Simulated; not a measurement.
# Si2Sn2Sm, PBE: a self-consistent calculation at fixed positions

Program: an electronic-structure code (development build), plane waves with its own PAW datasets. The cell is a known structure type with other elements put in, then strained and with its atoms displaced. It was generated, and needn't be a real material.

## Input

Lengths are in Å, energies in eV and positions fractional. Keys for the starting density, mixing and convergence are left out.

```yaml
crystal:
  lattice:
    - [-0.023543, 4.59477, -0.016019]
    - [4.513659, -0.023543, 0.030301]
    - [2.209418, 2.304455, -5.337238]
  atoms:
    - { symbol: Si, position: [0.367867, 0.352516, 0.281899] }
    - { symbol: Si, position: [0.585492, 0.626875, 0.76893] }
    - { symbol: Sn, position: [0.746038, 0.322386, 0.503255] }
    - { symbol: Sn, position: [0.281134, 0.811953, 0.482734] }
    - { symbol: Sm, position: [0.033384, 0.030416, 0.988393] }
kpoints:
  mp_grid: { grid: [4, 4, 4], shift: [0.0, 0.5, 0.5] }
magnetization:
  spin_polarized: false
scf:
  occupations: { method: fermi_dirac }
  lower_state_search: "off"
hamiltonian:
  pseudopotentials: { kind: paw }
  xc: pbe
basis:
  ecutwfc: 420
```

## Result

- Free energy: -21558.4677 eV per cell, -4311.6935 eV per atom (its zero depends on the PAW datasets)
- Energy extrapolated to zero smearing: -21558.0576 eV per cell
- Valence electrons: 52
- k-points at the start of the run: 32
- Spin: not polarised

Electrons near each atom are the smooth valence density's integral over a sphere (radii in Å: Si 1.40, Sn 1.40, Sm 1.40). The spheres may overlap, only waves up to 11 Å⁻¹ are summed, and the values aren't ionic charges.

| Atom | Electrons |
|---|---|
| Si 1 | 3.60 |
| Si 2 | 3.38 |
| Sn 3 | 12.52 |
| Sn 4 | 12.58 |
| Sm 5 | 13.67 |

Long-wave Fourier components of the smooth valence density, as its integral over the cell times exp(-iG·r), in electrons:

| h k l | d, Å | Re | Im |
|---|---|---|---|
| 0 0 1 | 5.344 | -10.5 | -0.03 |
| 1 0 1 | 4.232 | 9.58 | -1.57 |
| 1 0 0 | 4.210 | 5.47 | -2.67 |
| 0 1 0 | 4.178 | 7.65 | -2.03 |
| 0 1 1 | 4.138 | 9.85 | -1.76 |
| 1 -1 0 | 3.236 | -4.32 | -5.68 |
| 1 1 1 | 3.203 | -4.14 | 4.89 |
| 1 0 2 | 2.825 | 9.93 | -0.80 |
| 0 1 -1 | 2.815 | 8.77 | -1.58 |
| 1 0 -1 | 2.806 | 11.5 | -2.26 |
| 1 -1 1 | 2.786 | 21.7 | 6.13 |
| 0 1 2 | 2.778 | 6.87 | 0.14 |
| 1 1 0 | 2.753 | 20.4 | -10.4 |
| 1 -1 -1 | 2.751 | 22.2 | 3.59 |

This state isn't known to be the ground state.
